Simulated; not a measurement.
# ZrB, HSE06: a self-consistent calculation at fixed positions

Program: an electronic-structure code (development build), plane waves with its own PAW datasets. The cell is a known structure type with other elements put in, at an estimated volume. It was generated, and needn't be a real material.

## Input

Lengths are in Å, energies in eV and positions fractional. Keys for the starting density, mixing and convergence are left out.

```yaml
crystal:
  lattice:
    - [0.0, 2.23489, 2.23489]
    - [2.23489, 0.0, 2.23489]
    - [2.23489, 2.23489, 0.0]
  atoms:
    - { symbol: Zr, position: [0.5, 0.5, 0.5] }
    - { symbol: B, position: [0.0, 0.0, 0.0] }
kpoints:
  mp_grid: { grid: [4, 4, 4], shift: [0, 0, 0] }
magnetization:
  spin_polarized: false
scf:
  occupations: { method: fermi_dirac }
hamiltonian:
  pseudopotentials: { kind: paw }
  xc: hse06
basis:
  ecutwfc: 420
```

## Result

The hybrid ran on the mesh above. Its free energy and density were then corrected to a 7×7×7 mesh, by adding the change that a PBE run showed between the two meshes.

- Free energy: -4341.5265 eV per cell, -2170.7632 eV per atom (its zero depends on the PAW datasets)
- Valence electrons: 15
- k-points at the start of the run: 8
- Spin: not polarised

Electrons near each atom are the smooth valence density's integral over a sphere (radii in Å: Zr 1.40, B 1.15). The spheres may overlap, only waves up to 11 Å⁻¹ are summed, and the values aren't ionic charges.

| Atom | Electrons |
|---|---|
| Zr 1 | 10.83 |
| B 2 | 3.31 |

Long-wave Fourier components of the smooth valence density, as its integral over the cell times exp(-iG·r), in electrons:

| h k l | d, Å | Re | Im |
|---|---|---|---|
| 0 0 1 | 2.581 | -3.79 | 0.00 |
| 0 1 0 | 2.581 | -3.79 | 0.00 |
| 1 0 0 | 2.581 | -3.79 | 0.00 |
| 1 1 1 | 2.581 | -3.79 | 0.00 |
| 0 1 1 | 2.235 | 4.66 | 0.00 |
| 1 0 1 | 2.235 | 4.66 | 0.00 |
| 1 1 0 | 2.235 | 4.66 | 0.00 |
| 0 1 -1 | 1.580 | 1.83 | 0.00 |
| 1 0 -1 | 1.580 | 1.83 | 0.00 |
| 1 1 2 | 1.580 | 1.83 | 0.00 |
| 1 2 1 | 1.580 | 1.83 | 0.00 |
| 1 -1 0 | 1.580 | 1.83 | 0.00 |
| 2 1 1 | 1.580 | 1.83 | 0.00 |
| 0 1 2 | 1.348 | -0.92 | 0.00 |

This state isn't known to be the ground state.
